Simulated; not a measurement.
# CrO2H, r2SCAN: a self-consistent calculation at fixed positions

Program: an electronic-structure code (development build), plane waves with its own PAW datasets. The cell matches entry 9012133 of the Crystallography Open Database, at 0.990 times its volume per atom.

## Input

Lengths are in Å, energies in eV and positions fractional. Keys for the starting density, mixing and convergence are left out.

```yaml
crystal:
  lattice:
    - [1.48767875, 0.85891643, 4.4788151]
    - [-1.48767875, 0.85891643, 4.4788151]
    - [0.0, -1.7178229, 4.4788151]
  atoms:
    - { symbol: Cr, position: [0.0, 0.0, 0.0] }
    - { symbol: O, position: [0.6, 0.6, 0.6] }
    - { symbol: O, position: [0.4091, 0.4091, 0.4091] }
    - { symbol: H, position: [0.4868, 0.4868, 0.4868] }
kpoints:
  mp_grid: { grid: [7, 7, 7], shift: [0.5, 0.5, 0.5] }
magnetization:
  spin_polarized: false
scf:
  occupations: { method: gaussian, width: 0.029 }
  lower_state_search: "off"
hamiltonian:
  pseudopotentials: { kind: paw }
  xc: r2scan
basis:
  ecutwfc: 500
```

## Result

- Free energy: -4535.9073 eV per cell, -1133.9768 eV per atom (its zero depends on the PAW datasets)
- Energy extrapolated to zero smearing: -4535.9058 eV per cell
- Valence electrons: 27
- k-points at the start of the run: 44
- Spin: not polarised

Electrons near each atom are the smooth valence density's integral over a sphere (radii in Å: Cr 1.40, O 0.95, H 0.66). The spheres may overlap, only waves up to 11 Å⁻¹ are summed, and the values aren't ionic charges.

| Atom | Electrons |
|---|---|
| Cr 1 | 14.30 |
| O 2 | 5.79 |
| O 3 | 5.92 |
| H 4 | 0.90 |

Long-wave Fourier components of the smooth valence density, as the integral over the cell of the density times exp(-iG·r), in electrons:

| h k l | d, Å | Re | Im |
|---|---|---|---|
| 1 1 1 | 4.479 | 13.0 | -0.35 |
| 1 0 0 | 2.531 | 1.30 | 0.16 |
| 0 1 0 | 2.531 | 1.30 | 0.16 |
| 0 0 1 | 2.531 | 1.30 | 0.16 |
| 1 0 1 | 2.406 | 11.0 | -0.09 |
| 0 1 1 | 2.406 | 11.0 | -0.09 |
| 1 1 0 | 2.406 | 11.0 | -0.09 |
| 2 2 2 | 2.239 | 1.45 | 1.24 |
| 2 1 1 | 2.045 | 2.50 | 0.68 |
| 1 1 2 | 2.045 | 2.50 | 0.68 |
| 1 2 1 | 2.045 | 2.50 | 0.68 |
| 1 2 2 | 1.860 | 11.2 | -0.92 |
| 2 1 2 | 1.860 | 11.2 | -0.92 |
| 2 2 1 | 1.860 | 11.2 | -0.92 |

This state isn't known to be the ground state. Spin polarisation was switched off, and a magnetic state may lie much lower.
